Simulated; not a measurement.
# Al9Sr5H, PBE: a self-consistent calculation at fixed positions

Program: an electronic-structure code (development build), plane waves with its own PAW datasets. The cell is a crystal's, with a point defect. It was generated, and needn't be a real material.

## Input

Lengths are in Å, energies in eV and positions fractional. Keys for the starting density, mixing and convergence are left out.

```yaml
crystal:
  lattice:
    - [5.989219, -0.01916, -0.07698]
    - [-3.011203, 5.114166, 0.061717]
    - [-3.15595, 1.765394, 12.126535]
  atoms:
    - { symbol: Al, position: [0.121388, 0.871334, 0.374354] }
    - { symbol: Al, position: [0.873887, 0.126211, 0.634176] }
    - { symbol: Al, position: [0.009336, 0.011723, 0.999098] }
    - { symbol: Al, position: [0.245121, 0.768018, 0.199645] }
    - { symbol: Al, position: [0.24929, 0.287953, 0.197123] }
    - { symbol: Al, position: [0.735102, 0.764722, 0.200103] }
    - { symbol: Al, position: [0.759367, 0.221892, 0.802217] }
    - { symbol: Al, position: [0.278305, 0.238941, 0.79981] }
    - { symbol: Al, position: [0.764352, 0.72409, 0.800411] }
    - { symbol: Sr, position: [0.317541, 0.685468, 0.957341] }
    - { symbol: Sr, position: [0.681372, 0.322904, 0.043512] }
    - { symbol: Sr, position: [0.504474, 0.496377, 0.504436] }
    - { symbol: Sr, position: [0.216109, 0.768779, 0.65277] }
    - { symbol: Sr, position: [0.798323, 0.219709, 0.344271] }
    - { symbol: H, position: [0.031743, 0.427646, 0.534267] }
kpoints:
  mp_grid: { grid: [4, 4, 2], shift: [0.0, 0.5, 0.5] }
magnetization:
  spin_polarized: false
scf:
  occupations: { method: fermi_dirac }
hamiltonian:
  pseudopotentials: { kind: paw }
  xc: pbe
total_charge: -1
basis:
  ecutwfc: 420
```

## Result

- Free energy: -22571.0030 eV per cell, -1504.7335 eV per atom (its zero depends on the PAW datasets)
- Energy extrapolated to zero smearing: -22570.8883 eV per cell
- Valence electrons: 79
- k-points at the start of the run: 16
- Spin: not polarised

Electrons near each atom are the smooth valence density's integral over a sphere (radii in Å: Al 1.40, Sr 1.40, H 0.66). The spheres may overlap, only waves up to 11 Å⁻¹ are summed, and the values aren't ionic charges.

| Atom | Electrons |
|---|---|
| Al 1 | 1.98 |
| Al 2 | 2.11 |
| Al 3 | 1.94 |
| Al 4 | 1.96 |
| Al 5 | 1.97 |
| Al 6 | 1.98 |
| Al 7 | 1.99 |
| Al 8 | 2.00 |
| Al 9 | 1.98 |
| Sr 10 | 8.13 |
| Sr 11 | 8.13 |
| Sr 12 | 8.00 |
| Sr 13 | 8.11 |
| Sr 14 | 8.09 |
| H 15 | 0.64 |

Long-wave Fourier components of the smooth valence density, as its integral over the cell times exp(-iG·r), in electrons:

| h k l | d, Å | Re | Im |
|---|---|---|---|
| 0 0 1 | 12.077 | 1.33 | 0.44 |
| 0 0 2 | 6.038 | 8.38 | -0.97 |
| 1 -1 -1 | 5.146 | -5.38 | -0.53 |
| 1 0 0 | 5.087 | -4.55 | -0.24 |
| 0 1 0 | 5.048 | -7.46 | -0.34 |
| 1 0 -1 | 4.978 | -11.5 | 0.53 |
| 1 -1 0 | 4.945 | -11.0 | 1.02 |
| 0 1 1 | 4.925 | -9.07 | -0.15 |
| 1 -1 -2 | 4.549 | 8.62 | -0.96 |
| 1 0 1 | 4.444 | 8.08 | -0.34 |
| 0 1 -1 | 4.430 | 10.3 | 0.71 |
| 1 0 -2 | 4.234 | -4.64 | -1.04 |
| 0 1 2 | 4.191 | -5.79 | 1.22 |
| 1 -1 1 | 4.161 | -4.65 | -1.14 |

This state isn't known to be the ground state.
